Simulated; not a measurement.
# Nb3Mn3Ge3, PBE0: a self-consistent calculation at fixed positions

Program: an electronic-structure code (development build), plane waves with its own PAW datasets. The cell is strained, with displaced atoms. It was generated, and needn't be a real material.

## Input

Lengths are in Å, energies in eV and positions fractional. Keys for the starting density, mixing and convergence are left out.

```yaml
crystal:
  lattice:
    - [6.905408, -0.116616, 0.042434]
    - [-3.553696, 5.586484, -0.110249]
    - [0.023559, -0.057078, 3.618736]
  atoms:
    - { symbol: Nb, position: [0.54995, 0.006462, 0.514719] }
    - { symbol: Nb, position: [0.395341, 0.402982, 0.509133] }
    - { symbol: Nb, position: [0.999023, 0.606971, 0.523715] }
    - { symbol: Mn, position: [0.240466, 0.994385, 0.021282] }
    - { symbol: Mn, position: [0.771257, 0.791042, 0.01083] }
    - { symbol: Mn, position: [0.045979, 0.260759, 0.980936] }
    - { symbol: Ge, position: [0.347753, 0.658505, 0.913244] }
    - { symbol: Ge, position: [0.649155, 0.326839, 0.985907] }
    - { symbol: Ge, position: [0.035631, 0.999627, 0.509737] }
kpoints:
  mp_grid: { grid: [2, 2, 3], shift: [0, 0, 0] }
magnetization:
  spin_polarized: false
scf:
  occupations: { method: fermi_dirac, width: 0.0661 }
hamiltonian:
  pseudopotentials: { kind: paw }
  xc: pbe0
basis:
  ecutwfc: 420
```

## Result

The hybrid ran on the mesh above. Its free energy and density were then corrected to a 3×3×5 mesh, by adding the change that a PBE run showed between the two meshes.

- Free energy: -38238.0363 eV per cell, -4248.6707 eV per atom (its zero depends on the PAW datasets)
- Valence electrons: 126
- k-points at the start of the run: 8
- Spin: not polarised

Electrons near each atom are the smooth valence density's integral over a sphere (radii in Å: Nb 1.40, Mn 1.40, Ge 1.40). The spheres may overlap, only waves up to 11 Å⁻¹ are summed, and the values aren't ionic charges.

| Atom | Electrons |
|---|---|
| Nb 1 | 11.30 |
| Nb 2 | 11.42 |
| Nb 3 | 11.24 |
| Mn 4 | 15.09 |
| Mn 5 | 14.64 |
| Mn 6 | 14.79 |
| Ge 7 | 13.67 |
| Ge 8 | 13.44 |
| Ge 9 | 13.90 |

Long-wave Fourier components of the smooth valence density, as its integral over the cell times exp(-iG·r), in electrons:

| h k l | d, Å | Re | Im |
|---|---|---|---|
| 1 -1 0 | 5.947 | 10.8 | -4.47 |
| 1 0 0 | 5.764 | 5.20 | -10.1 |
| 0 1 0 | 5.524 | 9.49 | -0.38 |
| 0 0 1 | 3.617 | 19.5 | 8.70 |
| 2 -1 0 | 3.451 | 18.8 | 0.83 |
| 1 -2 0 | 3.297 | 11.3 | -10.8 |
| 1 1 0 | 3.203 | 6.66 | -4.11 |
| 1 -1 1 | 3.128 | -4.85 | 1.22 |
| 1 0 -1 | 3.073 | -6.20 | 4.04 |
| 0 1 -1 | 3.071 | -0.46 | 3.21 |
| 1 0 1 | 3.055 | 0.40 | 0.56 |
| 1 -1 -1 | 3.054 | 7.06 | 7.57 |
| 0 1 1 | 2.983 | -4.21 | -6.23 |
| 2 -2 0 | 2.974 | -0.25 | 6.97 |

This state isn't known to be the ground state.
